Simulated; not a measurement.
# Sn2P2O6H2, r2SCAN: a self-consistent calculation at fixed positions

Program: an electronic-structure code (development build), plane waves with its own PAW datasets. The cell is strained, with displaced atoms. It was generated, and needn't be a real material.

## Input

Lengths are in Å, energies in eV and positions fractional. Keys for the starting density, mixing and convergence are left out.

```yaml
crystal:
  lattice:
    - [4.733334, -0.004626, 4.009703]
    - [3.627262, -6.276639, -0.04039]
    - [2.579086, 0.037805, -4.172016]
  atoms:
    - { symbol: Sn, position: [0.762391, 0.264855, 0.82908] }
    - { symbol: Sn, position: [0.028998, 0.725808, 0.603408] }
    - { symbol: P, position: [0.369094, 0.273992, 0.242821] }
    - { symbol: P, position: [0.637104, 0.723476, 0.036263] }
    - { symbol: O, position: [0.593997, 0.155581, 0.172584] }
    - { symbol: O, position: [0.760246, 0.838546, 0.83532] }
    - { symbol: O, position: [0.149667, 0.435699, 0.960617] }
    - { symbol: O, position: [0.576961, 0.559023, 0.902675] }
    - { symbol: O, position: [0.406476, 0.380489, 0.491322] }
    - { symbol: O, position: [0.791905, 0.616561, 0.366201] }
    - { symbol: H, position: [0.269186, 0.146097, 0.384329] }
    - { symbol: H, position: [0.408792, 0.855101, 0.023357] }
kpoints:
  mp_grid: { grid: [3, 3, 4], shift: [0.0, 0.5, 0.5] }
magnetization:
  spin_polarized: false
scf:
  occupations: { method: fermi_dirac }
  lower_state_search: "off"
hamiltonian:
  pseudopotentials: { kind: paw }
  xc: r2scan
basis:
  ecutwfc: 500
```

## Result

- Free energy: -17042.1156 eV per cell, -1420.1763 eV per atom (its zero depends on the PAW datasets)
- Energy extrapolated to zero smearing: -17042.1156 eV per cell
- Valence electrons: 76
- k-points at the start of the run: 18
- Spin: not polarised

Electrons near each atom are the smooth valence density's integral over a sphere (radii in Å: Sn 1.40, P 1.39, O 0.95, H 0.66). The spheres may overlap, only waves up to 11 Å⁻¹ are summed, and the values aren't ionic charges.

| Atom | Electrons |
|---|---|
| Sn 1 | 12.01 |
| Sn 2 | 12.06 |
| P 3 | 8.23 |
| P 4 | 7.80 |
| O 5 | 5.96 |
| O 6 | 5.85 |
| O 7 | 5.87 |
| O 8 | 5.82 |
| O 9 | 5.79 |
| O 10 | 5.85 |
| H 11 | 0.79 |
| H 12 | 0.81 |

Long-wave Fourier components of the smooth valence density, as its integral over the cell times exp(-iG·r), in electrons:

| h k l | d, Å | Re | Im |
|---|---|---|---|
| 0 1 0 | 6.293 | -15.7 | -0.24 |
| 1 0 0 | 5.516 | -2.41 | 17.0 |
| 1 1 0 | 5.512 | -2.65 | 18.0 |
| 0 0 1 | 4.549 | 5.58 | 11.4 |
| 0 1 1 | 4.502 | -4.55 | -11.2 |
| 1 0 -1 | 4.114 | -0.56 | -0.71 |
| 1 1 1 | 3.556 | -0.34 | 0.74 |
| 1 -1 0 | 3.464 | 1.89 | -9.23 |
| 1 1 -1 | 3.463 | 2.60 | -20.1 |
| 1 2 0 | 3.461 | 2.00 | -9.88 |
| 1 -1 -1 | 3.423 | -0.67 | 20.1 |
| 0 1 -1 | 3.198 | 5.33 | -4.94 |
| 0 2 1 | 3.149 | -5.13 | -5.35 |
| 0 2 0 | 3.146 | -16.3 | -0.92 |

This state isn't known to be the ground state.
